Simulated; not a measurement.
# MgSnRu2, LDA: a self-consistent calculation at fixed positions

Program: an electronic-structure code (development build), plane waves with its own PAW datasets. The cell is a known structure type with other elements put in, then strained and with its atoms displaced. It was generated, and needn't be a real material.

## Input

Lengths are in Å, energies in eV and positions fractional. Keys for the starting density, mixing and convergence are left out.

```yaml
crystal:
  lattice:
    - [-0.098654, 3.180978, 3.197477]
    - [3.047234, -0.02117, 3.119993]
    - [2.997116, 3.053375, 0.028949]
  atoms:
    - { symbol: Mg, position: [0.472165, 0.539406, 0.468046] }
    - { symbol: Sn, position: [0.956166, 0.953225, 0.056622] }
    - { symbol: Ru, position: [0.254102, 0.303209, 0.25818] }
    - { symbol: Ru, position: [0.795131, 0.690547, 0.740544] }
kpoints:
  mp_grid: { grid: [5, 5, 5], shift: [0.5, 0.0, 0.0] }
magnetization:
  spin_polarized: false
scf:
  occupations: { method: fermi_dirac }
  lower_state_search: "off"
hamiltonian:
  pseudopotentials: { kind: paw }
  xc: lda
basis:
  ecutwfc: 420
```

## Result

- Free energy: -19296.5622 eV per cell, -4824.1405 eV per atom (its zero depends on the PAW datasets)
- Energy extrapolated to zero smearing: -19296.5082 eV per cell
- Valence electrons: 56
- k-points at the start of the run: 63
- Spin: not polarised

Electrons near each atom are the smooth valence density's integral over a sphere (radii in Å: Mg 1.40, Sn 1.40, Ru 1.40). The spheres may overlap, only waves up to 11 Å⁻¹ are summed, and the values aren't ionic charges.

| Atom | Electrons |
|---|---|
| Mg 1 | 9.64 |
| Sn 2 | 12.88 |
| Ru 3 | 15.42 |
| Ru 4 | 15.43 |

Long-wave Fourier components of the smooth valence density, as its integral over the cell times exp(-iG·r), in electrons:

| h k l | d, Å | Re | Im |
|---|---|---|---|
| 1 0 0 | 3.712 | 4.46 | 0.77 |
| 0 1 0 | 3.593 | -6.32 | 4.47 |
| 1 1 1 | 3.558 | 7.64 | 0.15 |
| 0 0 1 | 3.515 | -0.06 | -4.76 |
| 1 1 0 | 3.143 | -5.10 | 6.79 |
| 1 0 1 | 3.124 | -4.65 | 5.03 |
| 0 1 1 | 3.069 | -2.63 | -1.28 |
| 2 1 1 | 2.253 | 24.4 | 0.82 |
| 1 -1 0 | 2.243 | 23.6 | 0.31 |
| 1 0 -1 | 2.212 | 24.0 | 1.24 |
| 1 2 1 | 2.180 | 21.6 | 0.94 |
| 0 1 -1 | 2.179 | 22.7 | 1.06 |
| 1 1 2 | 2.139 | 23.3 | -0.41 |
| 2 0 1 | 1.927 | -2.02 | -1.34 |

This state isn't known to be the ground state.
